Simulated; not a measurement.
# TaF3, r2SCAN: a self-consistent calculation at fixed positions

Program: an electronic-structure code (development build), plane waves with its own PAW datasets. The cell is a known structure type with other elements put in, at an estimated volume, with no exact symmetry. It was generated, and needn't be a real material.

## Input

Lengths are in Å, energies in eV and positions fractional. Keys for the starting density, mixing and convergence are left out.

```yaml
crystal:
  lattice:
    - [3.84921016, -0.03235994, 0.00630878]
    - [-0.03235994, 3.82848853, 0.00109597]
    - [0.00630878, 0.00109597, 3.94474492]
  atoms:
    - { symbol: Ta, position: [0.988993, 0.010286, 0.000291] }
    - { symbol: F, position: [0.500119, 0.005025, 0.011241] }
    - { symbol: F, position: [0.998005, 0.509703, 0.957932] }
    - { symbol: F, position: [0.017178, 0.008152, 0.501546] }
kpoints:
  mp_grid: { grid: [5, 5, 5], shift: [0.0, 0.5, 0.5] }
magnetization:
  spin_polarized: false
scf:
  occupations: { method: fermi_dirac }
  lower_state_search: "off"
hamiltonian:
  pseudopotentials: { kind: paw }
  xc: r2scan
basis:
  ecutwfc: 500
```

## Result

- Free energy: -12374.3526 eV per cell, -3093.5881 eV per atom (its zero depends on the PAW datasets)
- Energy extrapolated to zero smearing: -12374.3103 eV per cell
- Valence electrons: 34
- k-points at the start of the run: 63
- Spin: not polarised

Electrons near each atom are the smooth valence density's integral over a sphere (radii in Å: Ta 1.40, F 0.96). The spheres may overlap, only waves up to 11 Å⁻¹ are summed, and the values aren't ionic charges.

| Atom | Electrons |
|---|---|
| Ta 1 | 12.31 |
| F 2 | 6.89 |
| F 3 | 6.90 |
| F 4 | 6.85 |

Long-wave Fourier components of the smooth valence density, as its integral over the cell times exp(-iG·r), in electrons:

| h k l | d, Å | Re | Im |
|---|---|---|---|
| 0 0 1 | 3.945 | 14.3 | 1.20 |
| 1 0 0 | 3.849 | 14.3 | -0.01 |
| 0 1 0 | 3.828 | 14.3 | -0.66 |
| 1 0 1 | 2.759 | 0.61 | 2.82 |
| 1 0 -1 | 2.750 | 0.63 | -0.72 |
| 0 1 1 | 2.748 | 0.83 | -1.67 |
| 0 1 -1 | 2.746 | 1.02 | 1.71 |
| 1 -1 0 | 2.737 | 0.71 | -0.04 |
| 1 1 0 | 2.692 | 0.61 | -0.37 |
| 1 -1 1 | 2.251 | -8.76 | -0.42 |
| 1 -1 -1 | 2.247 | -8.91 | 1.21 |
| 1 1 1 | 2.226 | -8.76 | 0.27 |
| 1 1 -1 | 2.220 | -8.67 | 1.88 |
| 0 0 2 | 1.972 | 14.8 | 1.34 |

This state isn't known to be the ground state.
